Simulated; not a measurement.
# BaRhF6, a composed functional: a self-consistent calculation at fixed positions

Program: an electronic-structure code (development build), plane waves with its own PAW datasets. The cell is a known structure type with other elements put in, at an estimated volume. It was generated, and needn't be a real material.

## Input

Lengths are in Å, energies in eV and positions fractional. Keys for the starting density, mixing and convergence are left out.

```yaml
crystal:
  lattice:
    - [3.68521207, 2.12766002, 2.56777781]
    - [-3.68521207, 2.12766002, 2.56777781]
    - [0.0, -4.25532005, 2.56777781]
  atoms:
    - { symbol: Ba, position: [0.5, 0.5, 0.5] }
    - { symbol: Rh, position: [0.0, 0.0, 0.0] }
    - { symbol: F, position: [0.1993, 0.2839, 0.9179] }
    - { symbol: F, position: [0.9179, 0.1993, 0.2839] }
    - { symbol: F, position: [0.2839, 0.9179, 0.1993] }
    - { symbol: F, position: [0.8007, 0.7161, 0.0821] }
    - { symbol: F, position: [0.0821, 0.8007, 0.7161] }
    - { symbol: F, position: [0.7161, 0.0821, 0.8007] }
kpoints:
  mp_grid: { grid: [4, 4, 4], shift: [0.0, 0.0, 0.0] }
magnetization:
  spin_polarized: false
scf:
  occupations: { method: fermi_dirac }
  lower_state_search: "off"
hamiltonian:
  pseudopotentials: { kind: paw }
  xc: { exchange: r2scan, correlation: pbesol }
basis:
  ecutwfc: 500
```

## Result

- Free energy: -17267.3037 eV per cell, -2158.4130 eV per atom (its zero depends on the PAW datasets)
- Energy extrapolated to zero smearing: -17267.1819 eV per cell
- Valence electrons: 69
- k-points at the start of the run: 14
- Spin: not polarised

Electrons near each atom are the smooth valence density's integral over a sphere (radii in Å: Ba 1.40, Rh 1.40, F 0.96). The spheres may overlap, only waves up to 11 Å⁻¹ are summed, and the values aren't ionic charges.

| Atom | Electrons |
|---|---|
| Ba 1 | 7.23 |
| Rh 2 | 19.44 |
| F 3 | 6.88 |
| F 4 | 6.88 |
| F 5 | 6.88 |
| F 6 | 6.88 |
| F 7 | 6.88 |
| F 8 | 6.88 |

Long-wave Fourier components of the smooth valence density, as the integral over the cell of the density times exp(-iG·r), in electrons:

| h k l | d, Å | Re | Im |
|---|---|---|---|
| 0 0 1 | 4.915 | 20.1 | 0.00 |
| 0 1 0 | 4.915 | 20.1 | 0.00 |
| 1 0 0 | 4.915 | 20.1 | 0.00 |
| 0 1 -1 | 3.685 | 16.5 | 0.00 |
| 1 0 -1 | 3.685 | 16.5 | 0.00 |
| 1 -1 0 | 3.685 | 16.5 | 0.00 |
| 1 1 0 | 3.298 | 15.6 | 0.00 |
| 0 1 1 | 3.298 | 15.6 | 0.00 |
| 1 0 1 | 3.298 | 15.6 | 0.00 |
| 1 1 -1 | 2.949 | 13.3 | 0.00 |
| 1 -1 1 | 2.949 | 13.3 | 0.00 |
| 1 -1 -1 | 2.949 | 13.3 | 0.00 |
| 1 1 1 | 2.568 | -18.0 | 0.00 |
| 0 0 2 | 2.458 | -0.79 | 0.00 |

This state isn't known to be the ground state.
